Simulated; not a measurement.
# Rh3NdB, PBE: a self-consistent calculation at fixed positions

Program: an electronic-structure code (development build), plane waves with its own PAW datasets. The cell is strained, with displaced atoms. It was generated, and needn't be a real material.

## Input

Lengths are in Å, energies in eV and positions fractional. Keys for the starting density, mixing and convergence are left out.

```yaml
crystal:
  lattice:
    - [4.196725, 0.001979, 0.002871]
    - [0.001979, 4.238467, -0.031077]
    - [0.002871, -0.031077, 4.246715]
  atoms:
    - { symbol: Rh, position: [0.997849, 0.495391, 0.498888] }
    - { symbol: Rh, position: [0.496743, 0.998578, 0.496136] }
    - { symbol: Rh, position: [0.50518, 0.500444, 0.003562] }
    - { symbol: Nd, position: [0.99126, 0.005982, 0.005249] }
    - { symbol: B, position: [0.499618, 0.503846, 0.491165] }
kpoints:
  mp_grid: { grid: [4, 4, 4], shift: [0.5, 0.5, 0.5] }
magnetization:
  spin_polarized: false
scf:
  occupations: { method: fermi_dirac }
  lower_state_search: "off"
hamiltonian:
  pseudopotentials: { kind: paw }
  xc: pbe
basis:
  ecutwfc: 420
```

## Result

- Free energy: -26697.5687 eV per cell, -5339.5137 eV per atom (its zero depends on the PAW datasets)
- Energy extrapolated to zero smearing: -26697.2456 eV per cell
- Valence electrons: 68
- k-points at the start of the run: 32
- Spin: not polarised

Electrons near each atom are the smooth valence density's integral over a sphere (radii in Å: Rh 1.40, Nd 1.40, B 1.15). The spheres may overlap, only waves up to 11 Å⁻¹ are summed, and the values aren't ionic charges.

| Atom | Electrons |
|---|---|
| Rh 1 | 16.45 |
| Rh 2 | 16.43 |
| Rh 3 | 16.43 |
| Nd 4 | 11.64 |
| B 5 | 3.33 |

Long-wave Fourier components of the smooth valence density, as its integral over the cell times exp(-iG·r), in electrons:

| h k l | d, Å | Re | Im |
|---|---|---|---|
| 0 0 1 | 4.246 | -6.11 | -1.15 |
| 0 1 0 | 4.238 | -6.11 | -0.53 |
| 1 0 0 | 4.197 | -6.11 | 0.85 |
| 0 1 -1 | 3.022 | -2.88 | 0.04 |
| 1 0 1 | 2.987 | -2.89 | 1.08 |
| 1 1 0 | 2.983 | -2.89 | -1.07 |
| 1 0 -1 | 2.983 | -2.92 | 0.49 |
| 1 -1 0 | 2.981 | -2.93 | 0.37 |
| 0 1 1 | 2.978 | -2.92 | -0.12 |
| 1 -1 1 | 2.453 | 30.1 | -0.02 |
| 1 1 -1 | 2.452 | 30.1 | 0.57 |
| 1 1 1 | 2.430 | 29.7 | 0.29 |
| 1 -1 -1 | 2.427 | 29.7 | 0.25 |
| 0 0 2 | 2.123 | 26.0 | -0.04 |

This state isn't known to be the ground state.
